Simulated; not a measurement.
# Tl5Y, a composed functional: a self-consistent calculation at fixed positions

Program: an electronic-structure code (development build), plane waves with its own PAW datasets. The cell is a known structure type with other elements put in, then strained and with its atoms displaced. It was generated, and needn't be a real material.

## Input

Lengths are in Å, energies in eV and positions fractional. Keys for the starting density, mixing and convergence are left out.

```yaml
crystal:
  lattice:
    - [3.132376, 5.441905, -0.004516]
    - [-2.820904, 5.262076, -0.055018]
    - [0.041718, -0.028393, 5.289175]
  atoms:
    - { symbol: Tl, position: [0.345425, 0.322246, 0.948903] }
    - { symbol: Tl, position: [0.643877, 0.661613, 0.019414] }
    - { symbol: Tl, position: [0.493086, 0.535162, 0.485647] }
    - { symbol: Tl, position: [0.473222, 0.034097, 0.502337] }
    - { symbol: Tl, position: [0.00468, 0.496588, 0.481277] }
    - { symbol: "Y", position: [0.997903, 0.000886, 0.019049] }
kpoints:
  mp_grid: { grid: [2, 3, 2], shift: [0, 0, 0] }
magnetization:
  spin_polarized: false
scf:
  occupations: { method: methfessel_paxton, width: 0.0498 }
hamiltonian:
  pseudopotentials: { kind: paw }
  xc:
    exchange: pbe
    correlation: pbe
    exx: { coeff: 0.269, omega: 0.305 }
basis:
  ecutwfc: 420
```

## Result

The hybrid ran on the mesh above. Its free energy and density were then corrected to a 4×4×4 mesh, by adding the change that a PBE run showed between the two meshes.

- Free energy: -61089.2413 eV per cell, -10181.5402 eV per atom (its zero depends on the PAW datasets)
- Valence electrons: 76
- k-points at the start of the run: 8
- Spin: not polarised

Electrons near each atom are the smooth valence density's integral over a sphere (radii in Å: Tl 1.40, Y 1.40). The spheres may overlap, only waves up to 11 Å⁻¹ are summed, and the values aren't ionic charges.

| Atom | Electrons |
|---|---|
| Tl 1 | 11.39 |
| Tl 2 | 11.37 |
| Tl 3 | 11.39 |
| Tl 4 | 11.44 |
| Tl 5 | 11.37 |
| Y 6 | 8.60 |

Long-wave Fourier components of the smooth valence density, as its integral over the cell times exp(-iG·r), in electrons:

| h k l | d, Å | Re | Im |
|---|---|---|---|
| 1 1 0 | 5.345 | -11.2 | -1.95 |
| 1 0 0 | 5.332 | -14.5 | -2.80 |
| 0 0 1 | 5.288 | -2.81 | -0.97 |
| 0 1 0 | 5.069 | -12.1 | -0.69 |
| 1 1 -1 | 3.781 | 11.5 | 1.79 |
| 1 0 1 | 3.772 | 7.94 | 0.07 |
| 1 1 1 | 3.737 | 4.58 | -1.47 |
| 1 0 -1 | 3.737 | 1.92 | 4.06 |
| 0 1 -1 | 3.696 | 3.23 | -0.45 |
| 0 1 1 | 3.624 | 9.82 | 0.46 |
| 2 1 0 | 3.139 | 12.1 | 3.89 |
| 1 2 0 | 2.979 | 12.5 | 6.37 |
| 1 -1 0 | 2.973 | 11.9 | -0.57 |
| 2 1 -1 | 2.701 | 21.6 | -2.31 |

This state isn't known to be the ground state.
